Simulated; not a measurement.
# MgAlF5, r2SCAN: a self-consistent calculation at fixed positions

Program: an electronic-structure code (development build), plane waves with its own PAW datasets. The cell is a known structure type with other elements put in, at an estimated volume, with no exact symmetry. It was generated, and needn't be a real material.

## Input

Lengths are in Å, energies in eV and positions fractional. Keys for the starting density, mixing and convergence are left out.

```yaml
crystal:
  lattice:
    - [-0.01275916, -0.03787243, 3.55044498]
    - [3.50254584, -3.05712562, 1.79486126]
    - [3.5296501, 3.07415367, -1.82103417]
  atoms:
    - { symbol: Mg, position: [0.033219, 0.990065, 0.026763] }
    - { symbol: Al, position: [0.980183, 0.498714, 0.49903] }
    - { symbol: F, position: [0.97593, 0.757502, 0.734026] }
    - { symbol: F, position: [0.990884, 0.265834, 0.253419] }
    - { symbol: F, position: [0.520125, 0.485453, 0.526652] }
    - { symbol: F, position: [0.727352, 0.790363, 0.201107] }
    - { symbol: F, position: [0.28074, 0.232649, 0.815839] }
kpoints:
  mp_grid: { grid: [6, 4, 4], shift: [0.0, 0.0, 0.5] }
magnetization:
  spin_polarized: false
scf:
  occupations: { method: fermi_dirac }
  lower_state_search: "off"
hamiltonian:
  pseudopotentials: { kind: paw }
  xc: r2scan
basis:
  ecutwfc: 500
```

## Result

- Free energy: -6527.2968 eV per cell, -932.4710 eV per atom (its zero depends on the PAW datasets)
- Energy extrapolated to zero smearing: -6527.2968 eV per cell
- Valence electrons: 48
- k-points at the start of the run: 48
- Spin: not polarised

Electrons near each atom are the smooth valence density's integral over a sphere (radii in Å: Mg 1.40, Al 1.40, F 0.96). The spheres may overlap, only waves up to 11 Å⁻¹ are summed, and the values aren't ionic charges.

| Atom | Electrons |
|---|---|
| Mg 1 | 9.90 |
| Al 2 | 5.61 |
| F 3 | 6.86 |
| F 4 | 6.90 |
| F 5 | 6.88 |
| F 6 | 6.83 |
| F 7 | 6.83 |

Long-wave Fourier components of the smooth valence density, as its integral over the cell times exp(-iG·r), in electrons:

| h k l | d, Å | Re | Im |
|---|---|---|---|
| 0 0 1 | 4.615 | 4.25 | -0.50 |
| 0 1 0 | 4.594 | 2.52 | -0.26 |
| 0 1 1 | 3.516 | 13.6 | -2.29 |
| 1 0 -1 | 3.178 | 1.02 | -0.46 |
| 1 1 0 | 3.160 | 0.12 | -0.23 |
| 1 1 -1 | 3.096 | 9.15 | -0.43 |
| 0 1 -1 | 3.046 | 14.3 | 1.97 |
| 1 0 0 | 3.039 | 11.1 | 0.50 |
| 1 0 -2 | 2.334 | -12.5 | -0.77 |
| 1 2 0 | 2.314 | -9.38 | -0.07 |
| 0 0 2 | 2.308 | -5.78 | -3.58 |
| 1 -1 -1 | 2.304 | -7.43 | -1.66 |
| 0 2 0 | 2.297 | -6.88 | 4.22 |
| 1 1 1 | 2.295 | -10.8 | -1.18 |

This state isn't known to be the ground state.
